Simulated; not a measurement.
# Ir3Ce, PBE: a self-consistent calculation at fixed positions

Program: an electronic-structure code (development build), plane waves with its own PAW datasets. The cell is a known structure type with other elements put in, at an estimated volume. It was generated, and needn't be a real material.

## Input

Lengths are in Å, energies in eV and positions fractional. Keys for the starting density, mixing and convergence are left out.

```yaml
crystal:
  lattice:
    - [3.893362, 0.0, 0.0]
    - [0.0, 3.893362, 0.0]
    - [0.0, 0.0, 3.893362]
  atoms:
    - { symbol: Ir, position: [0.0, 0.5, 0.5] }
    - { symbol: Ir, position: [0.5, 0.0, 0.5] }
    - { symbol: Ir, position: [0.5, 0.5, 0.0] }
    - { symbol: Ce, position: [0.0, 0.0, 0.0] }
kpoints:
  mp_grid: { grid: [5, 5, 5], shift: [0.0, 0.0, 0.0] }
magnetization:
  spin_polarized: false
scf:
  occupations: { method: fermi_dirac, width: 0.0333 }
  lower_state_search: "off"
hamiltonian:
  pseudopotentials: { kind: paw }
  xc: pbe
basis:
  ecutwfc: 420
```

## Result

- Free energy: -42382.5764 eV per cell, -10595.6441 eV per atom (its zero depends on the PAW datasets)
- Energy extrapolated to zero smearing: -42382.5718 eV per cell
- Valence electrons: 63
- k-points at the start of the run: 10
- Spin: not polarised

Electrons near each atom are the smooth valence density's integral over a sphere (radii in Å: Ir 1.40, Ce 1.40). The spheres may overlap, only waves up to 11 Å⁻¹ are summed, and the values aren't ionic charges.

| Atom | Electrons |
|---|---|
| Ir 1 | 16.37 |
| Ir 2 | 16.37 |
| Ir 3 | 16.37 |
| Ce 4 | 10.15 |

Long-wave Fourier components of the smooth valence density, as the integral over the cell of the density times exp(-iG·r), in electrons:

| h k l | d, Å | Re | Im |
|---|---|---|---|
| 0 0 1 | 3.893 | -5.51 | 0.00 |
| 0 1 0 | 3.893 | -5.51 | 0.00 |
| 1 0 0 | 3.893 | -5.51 | 0.00 |
| 0 1 1 | 2.753 | -5.21 | 0.00 |
| 0 1 -1 | 2.753 | -5.21 | 0.00 |
| 1 0 1 | 2.753 | -5.21 | 0.00 |
| 1 0 -1 | 2.753 | -5.21 | 0.00 |
| 1 1 0 | 2.753 | -5.21 | 0.00 |
| 1 -1 0 | 2.753 | -5.21 | 0.00 |
| 1 1 1 | 2.248 | 23.0 | 0.00 |
| 1 1 -1 | 2.248 | 23.0 | 0.00 |
| 1 -1 1 | 2.248 | 23.0 | 0.00 |
| 1 -1 -1 | 2.248 | 23.0 | 0.00 |
| 0 0 2 | 1.947 | 17.4 | 0.00 |

This state isn't known to be the ground state. Spin polarisation was switched off, and a magnetic state may lie much lower.
